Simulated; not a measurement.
# YbTe, PBE: a self-consistent calculation at fixed positions

Program: an electronic-structure code (development build), plane waves with its own PAW datasets. The cell is strained, with displaced atoms. It was generated, and needn't be a real material.

## Input

Lengths are in Å, energies in eV and positions fractional. Keys for the starting density, mixing and convergence are left out.

```yaml
crystal:
  lattice:
    - [0.005766, 3.114791, 3.121778]
    - [3.19776, -0.015296, 3.142841]
    - [3.200161, 3.138254, -0.017697]
  atoms:
    - { symbol: Yb, position: [0.977621, 0.013313, 0.006879] }
    - { symbol: Te, position: [0.495381, 0.514936, 0.493328] }
kpoints:
  mp_grid: { grid: [5, 5, 5], shift: [0.5, 0.0, 0.5] }
magnetization:
  spin_polarized: true
scf:
  occupations: { method: fermi_dirac }
hamiltonian:
  pseudopotentials: { kind: paw }
  xc: pbe
basis:
  ecutwfc: 420
```

## Result

- Free energy: -20778.0401 eV per cell, -10389.0201 eV per atom (its zero depends on the PAW datasets)
- Energy extrapolated to zero smearing: -20778.0172 eV per cell
- Valence electrons: 40
- k-points at the start of the run: 63
- Spin: collinear, with every site's spin moment under 0.01 μB

Electrons near each atom are the smooth valence density's integral over a sphere (radii in Å: Yb 1.40, Te 1.40). The spheres may overlap, only waves up to 11 Å⁻¹ are summed, and the values aren't ionic charges.

| Atom | Electrons |
|---|---|
| Yb 1 | 22.02 |
| Te 2 | 14.26 |

Long-wave Fourier components of the smooth valence density, as the integral over the cell of the density times exp(-iG·r), in electrons:

| h k l | d, Å | Re | Im |
|---|---|---|---|
| 0 0 1 | 3.662 | 7.20 | -1.26 |
| 0 1 0 | 3.658 | 7.19 | -0.49 |
| 1 1 1 | 3.634 | 7.20 | 0.50 |
| 1 0 0 | 3.626 | 7.03 | 2.24 |
| 0 1 1 | 3.196 | 26.9 | -2.68 |
| 1 1 0 | 3.141 | 26.6 | 0.33 |
| 1 0 1 | 3.134 | 26.5 | 2.33 |
| 1 2 1 | 2.241 | 20.2 | -1.74 |
| 1 1 2 | 2.241 | 20.3 | -0.26 |
| 1 0 -1 | 2.239 | 20.0 | 2.36 |
| 1 -1 0 | 2.235 | 19.8 | 3.81 |
| 0 1 -1 | 2.232 | 20.1 | -1.47 |
| 2 1 1 | 2.205 | 19.8 | 2.07 |
| 0 1 2 | 1.924 | 5.72 | -1.89 |

This state isn't known to be the ground state.
